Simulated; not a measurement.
# Ag2Be4, PBE: a self-consistent calculation at fixed positions

Program: an electronic-structure code (development build), plane waves with its own PAW datasets. The cell matches entry 1509228 of the Crystallography Open Database, at 0.971 times its volume per atom.

## Input

Lengths are in Å, energies in eV and positions fractional. Keys for the starting density, mixing and convergence are left out.

```yaml
crystal:
  lattice:
    - [0.0, 3.113207, 3.113207]
    - [3.113207, 0.0, 3.113207]
    - [3.113207, 3.113207, 0.0]
  atoms:
    - { symbol: Ag, position: [0.0, 0.0, 0.0] }
    - { symbol: Ag, position: [0.25, 0.25, 0.25] }
    - { symbol: Be, position: [0.625, 0.625, 0.625] }
    - { symbol: Be, position: [0.125, 0.625, 0.625] }
    - { symbol: Be, position: [0.625, 0.625, 0.125] }
    - { symbol: Be, position: [0.625, 0.125, 0.625] }
kpoints:
  mp_grid: { grid: [5, 5, 5], shift: [0.0, 0.0, 0.0] }
magnetization:
  spin_polarized: false
scf:
  occupations: { method: fermi_dirac }
  lower_state_search: "off"
hamiltonian:
  pseudopotentials: { kind: paw }
  xc: pbe
basis:
  ecutwfc: 420
```

## Result

- Free energy: -15551.7990 eV per cell, -2591.9665 eV per atom (its zero depends on the PAW datasets)
- Energy extrapolated to zero smearing: -15551.7735 eV per cell
- Valence electrons: 46
- k-points at the start of the run: 10
- Spin: not polarised

Electrons near each atom are the smooth valence density's integral over a sphere (radii in Å: Ag 1.40, Be 1.31). The spheres may overlap, only waves up to 11 Å⁻¹ are summed, and the values aren't ionic charges.

| Atom | Electrons |
|---|---|
| Ag 1 | 18.47 |
| Ag 2 | 18.47 |
| Be 3 | 2.31 |
| Be 4 | 2.31 |
| Be 5 | 2.31 |
| Be 6 | 2.31 |

Long-wave Fourier components of the smooth valence density, as its integral over the cell times exp(-iG·r), in electrons:

| h k l | d, Å | Re | Im |
|---|---|---|---|
| 0 0 1 | 3.595 | 12.8 | -12.8 |
| 0 1 0 | 3.595 | 12.8 | -12.8 |
| 1 0 0 | 3.595 | 12.8 | -12.8 |
| 1 1 1 | 3.595 | 12.8 | 12.8 |
| 0 1 -1 | 2.201 | 18.8 | 0.00 |
| 1 0 -1 | 2.201 | 18.8 | 0.00 |
| 1 1 2 | 2.201 | 18.8 | 0.00 |
| 1 2 1 | 2.201 | 18.8 | 0.00 |
| 1 -1 0 | 2.201 | 18.8 | 0.00 |
| 2 1 1 | 2.201 | 18.8 | 0.00 |
| 0 1 2 | 1.877 | 7.53 | 7.53 |
| 0 2 1 | 1.877 | 7.53 | 7.53 |
| 1 0 2 | 1.877 | 7.53 | 7.53 |
| 1 1 -1 | 1.877 | 7.53 | -7.53 |

This state isn't known to be the ground state.
